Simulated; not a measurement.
# IrRb2F6, revPBE: a self-consistent calculation at fixed positions

Program: an electronic-structure code (development build), plane waves with its own PAW datasets. The cell matches entry 2216659 of the Crystallography Open Database, at 1.004 times its volume per atom.

## Input

Lengths are in Å, energies in eV and positions fractional. Keys for the starting density, mixing and convergence are left out.

```yaml
crystal:
  lattice:
    - [2.989415, 5.177818, 0.0]
    - [-2.989415, 5.177818, 0.0]
    - [0.0, 0.0, 4.799543]
  atoms:
    - { symbol: Ir, position: [0.0, 0.0, 0.5] }
    - { symbol: Rb, position: [0.6667, 0.6666, 0.20338] }
    - { symbol: Rb, position: [0.3333, 0.3334, 0.79662] }
    - { symbol: F, position: [0.15652, 0.15648, 0.2798] }
    - { symbol: F, position: [0.687, 0.15652, 0.2798] }
    - { symbol: F, position: [0.15648, 0.687, 0.2798] }
    - { symbol: F, position: [0.313, 0.84352, 0.7202] }
    - { symbol: F, position: [0.84352, 0.84348, 0.7202] }
    - { symbol: F, position: [0.84348, 0.313, 0.7202] }
kpoints:
  mp_grid: { grid: [4, 4, 4], shift: [0.0, 0.0, 0.0] }
magnetization:
  spin_polarized: false
scf:
  occupations: { method: fermi_dirac, width: 0.0525 }
  lower_state_search: "off"
hamiltonian:
  pseudopotentials: { kind: paw }
  xc: revpbe
basis:
  ecutwfc: 420
```

## Result

- Free energy: -23351.2635 eV per cell, -2594.5848 eV per atom (its zero depends on the PAW datasets)
- Energy extrapolated to zero smearing: -23351.2021 eV per cell
- Valence electrons: 77
- k-points at the start of the run: 24
- Spin: not polarised

Electrons near each atom are the smooth valence density's integral over a sphere (radii in Å: Ir 1.40, Rb 1.40, F 0.96). The spheres may overlap, only waves up to 11 Å⁻¹ are summed, and the values aren't ionic charges.

| Atom | Electrons |
|---|---|
| Ir 1 | 16.63 |
| Rb 2 | 7.46 |
| Rb 3 | 7.46 |
| F 4 | 6.73 |
| F 5 | 6.73 |
| F 6 | 6.73 |
| F 7 | 6.73 |
| F 8 | 6.73 |
| F 9 | 6.73 |

Long-wave Fourier components of the smooth valence density, as its integral over the cell times exp(-iG·r), in electrons:

| h k l | d, Å | Re | Im |
|---|---|---|---|
| 0 1 0 | 5.178 | 16.5 | 0.00 |
| 1 0 0 | 5.178 | 16.5 | 0.00 |
| 1 1 0 | 5.178 | 16.5 | 0.00 |
| 0 0 1 | 4.800 | -16.7 | 0.00 |
| 0 1 1 | 3.520 | -14.3 | 0.00 |
| 0 1 -1 | 3.520 | -13.8 | 0.00 |
| 1 0 1 | 3.520 | -14.3 | 0.00 |
| 1 0 -1 | 3.520 | -13.8 | 0.00 |
| 1 1 1 | 3.520 | -13.8 | 0.00 |
| 1 1 -1 | 3.520 | -14.3 | 0.00 |
| 1 -1 0 | 2.989 | 7.46 | -0.01 |
| 1 2 0 | 2.989 | 7.46 | -0.01 |
| 2 1 0 | 2.989 | 7.46 | 0.01 |
| 0 2 0 | 2.589 | -9.77 | 0.00 |

This state isn't known to be the ground state.
